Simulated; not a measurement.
# Os8Zr4, r2SCAN: a self-consistent calculation at fixed positions

Program: an electronic-structure code (development build), plane waves with its own PAW datasets. The cell is a slab in vacuum. It was generated, and needn't be a real material.

## Input

Lengths are in Å, energies in eV and positions fractional. Keys for the starting density, mixing and convergence are left out.

```yaml
crystal:
  lattice:
    - [9.833772, 0.0, 0.0]
    - [-3.476764, -7.968325, 0.0]
    - [0.0, 0.0, 19.27979806]
  atoms:
    - { symbol: Os, position: [0.278281, 0.474296, 0.49564787] }
    - { symbol: Os, position: [0.799678, 0.65354, 0.49285388] }
    - { symbol: Os, position: [0.294417, 0.98276, 0.48995382] }
    - { symbol: Os, position: [0.839192, 0.946422, 0.55912401] }
    - { symbol: Os, position: [0.3211, 0.760694, 0.55237624] }
    - { symbol: Os, position: [0.824823, 0.425434, 0.55002985] }
    - { symbol: Zr, position: [0.059818, 0.608189, 0.44087599] }
    - { symbol: Zr, position: [0.651502, 0.08515, 0.50926638] }
    - { symbol: Zr, position: [0.514874, 0.337705, 0.51727769] }
    - { symbol: Zr, position: [0.960424, 0.215858, 0.46525084] }
    - { symbol: Os, position: [0.017147, 0.927373, 0.45965295] }
    - { symbol: Os, position: [0.545034, 0.674911, 0.52133871] }
kpoints:
  mp_grid: { grid: [2, 3, 1], shift: [0.5, 0.5, 0.0] }
magnetization:
  spin_polarized: false
scf:
  occupations: { method: fermi_dirac, width: 0.1442 }
  lower_state_search: "off"
hamiltonian:
  pseudopotentials: { kind: paw }
  xc: r2scan
efield:
  axis: 3
  dipole_correction: true
  amplitude: 0.293
basis:
  ecutwfc: 500
```

## Result

- Free energy: -107933.1052 eV per cell, -8994.4254 eV per atom (its zero depends on the PAW datasets)
- Energy extrapolated to zero smearing: -107932.4101 eV per cell
- Valence electrons: 176
- k-points at the start of the run: 3
- Spin: not polarised

Electrons near each atom are the smooth valence density's integral over a sphere (radii in Å: Os 1.40, Zr 1.40). The spheres may overlap, only waves up to 11 Å⁻¹ are summed, and the values aren't ionic charges.

| Atom | Electrons |
|---|---|
| Os 1 | 14.58 |
| Os 2 | 14.86 |
| Os 3 | 14.65 |
| Os 4 | 14.59 |
| Os 5 | 14.68 |
| Os 6 | 14.72 |
| Zr 7 | 9.75 |
| Zr 8 | 9.90 |
| Zr 9 | 9.81 |
| Zr 10 | 9.92 |
| Os 11 | 14.70 |
| Os 12 | 14.62 |

Long-wave Fourier components of the smooth valence density, as its integral over the cell times exp(-iG·r), in electrons:

| h k l | d, Å | Re | Im |
|---|---|---|---|
| 0 0 1 | 19.280 | -169 | 6.71 |
| 0 0 2 | 9.640 | 148 | -12.2 |
| 1 0 0 | 9.013 | 9.99 | 8.69 |
| 1 0 1 | 8.165 | -15.5 | -17.8 |
| 1 0 -1 | 8.165 | -0.88 | 1.83 |
| 0 1 0 | 7.968 | -2.33 | 25.6 |
| 1 -1 0 | 7.687 | 1.61 | -0.35 |
| 0 1 1 | 7.364 | 0.07 | -24.8 |
| 0 1 -1 | 7.364 | 5.00 | -23.4 |
| 1 -1 1 | 7.141 | -7.06 | -1.67 |
| 1 -1 -1 | 7.141 | 2.59 | 2.95 |
| 1 0 2 | 6.584 | 16.6 | 24.1 |
| 1 0 -2 | 6.584 | -9.92 | -12.1 |
| 0 0 3 | 6.427 | -119 | 15.6 |

This state isn't known to be the ground state.
